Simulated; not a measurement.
# O6La2Mo, PBEsol +U: a self-consistent calculation at fixed positions

Program: an electronic-structure code (development build), plane waves with its own PAW datasets. The cell is strained, with displaced atoms. It was generated, and needn't be a real material.

## Input

Lengths are in Å, energies in eV and positions fractional. Keys for the starting density, mixing and convergence are left out.

```yaml
crystal:
  lattice:
    - [-0.040555, 4.012011, -0.120847]
    - [4.232608, -0.040555, -0.045805]
    - [2.185586, 2.222013, -8.037124]
  atoms:
    - { symbol: O, position: [0.309075, 0.315742, 0.883281] }
    - { symbol: O, position: [0.70084, 0.172669, 0.115658] }
    - { symbol: O, position: [0.816792, 0.807448, 0.878219] }
    - { symbol: O, position: [0.181506, 0.691929, 0.122779] }
    - { symbol: O, position: [0.749672, 0.243855, 0.491935] }
    - { symbol: O, position: [0.256797, 0.743703, 0.495896] }
    - { symbol: La, position: [0.17083, 0.182186, 0.653327] }
    - { symbol: La, position: [0.823517, 0.822025, 0.352127] }
    - { symbol: Mo, position: [0.48309, 0.487856, 0.019259] }
kpoints:
  mp_grid: { grid: [5, 5, 3], shift: [0.0, 0.0, 0.0] }
magnetization:
  spin_polarized: true
  magnetic_field: 74.86
scf:
  occupations: { method: fermi_dirac }
hamiltonian:
  pseudopotentials: { kind: paw }
  xc: pbesol
  hubbard:
    projectors: all-electron-ortho-atomic
    sites: [{ species: Mo, l: d, u_eff: 3.66 }]
basis:
  ecutwfc: 420
```

## Result

- Free energy: -20590.1929 eV per cell, -2287.7992 eV per atom (its zero depends on the PAW datasets)
- Energy extrapolated to zero smearing: -20590.1929 eV per cell
- Valence electrons: 72
- k-points at the start of the run: 38
- Spin: collinear, with every site's spin moment under 0.01 μB

Electrons near each atom are the smooth valence density's integral over a sphere (radii in Å: O 0.95, La 1.40, Mo 1.40). The spheres may overlap, only waves up to 11 Å⁻¹ are summed, and the values aren't ionic charges.

| Atom | Electrons |
|---|---|
| O 1 | 5.69 |
| O 2 | 5.75 |
| O 3 | 5.74 |
| O 4 | 5.86 |
| O 5 | 5.69 |
| O 6 | 5.70 |
| La 7 | 8.36 |
| La 8 | 8.45 |
| Mo 9 | 14.51 |

Eigenvalues of the Hubbard occupation matrices (spin up; spin down):

- Mo 9 4d: 0.40 0.40 0.41 0.41 0.42; 0.40 0.40 0.41 0.41 0.42

Long-wave Fourier components of the smooth valence density, as its integral over the cell times exp(-iG·r), in electrons:

| h k l | d, Å | Re | Im |
|---|---|---|---|
| 0 0 1 | 7.941 | 6.87 | -1.74 |
| 0 1 1 | 4.112 | -3.33 | -0.24 |
| 0 1 0 | 4.065 | -3.99 | -0.42 |
| 0 0 2 | 3.971 | 17.5 | -1.19 |
| 1 0 1 | 3.941 | -3.22 | 0.03 |
| 1 0 0 | 3.830 | -3.27 | -0.70 |
| 0 1 2 | 3.343 | -17.3 | 0.44 |
| 1 0 2 | 3.291 | -17.9 | 1.02 |
| 0 1 -1 | 3.269 | -16.9 | -1.17 |
| 1 0 -1 | 3.106 | -15.6 | -1.67 |
| 1 -1 0 | 2.939 | 6.20 | 1.41 |
| 1 1 1 | 2.879 | 5.93 | 0.55 |
| 1 -1 1 | 2.782 | 11.5 | 11.1 |
| 1 1 2 | 2.760 | 11.6 | -10.6 |

This state isn't known to be the ground state.
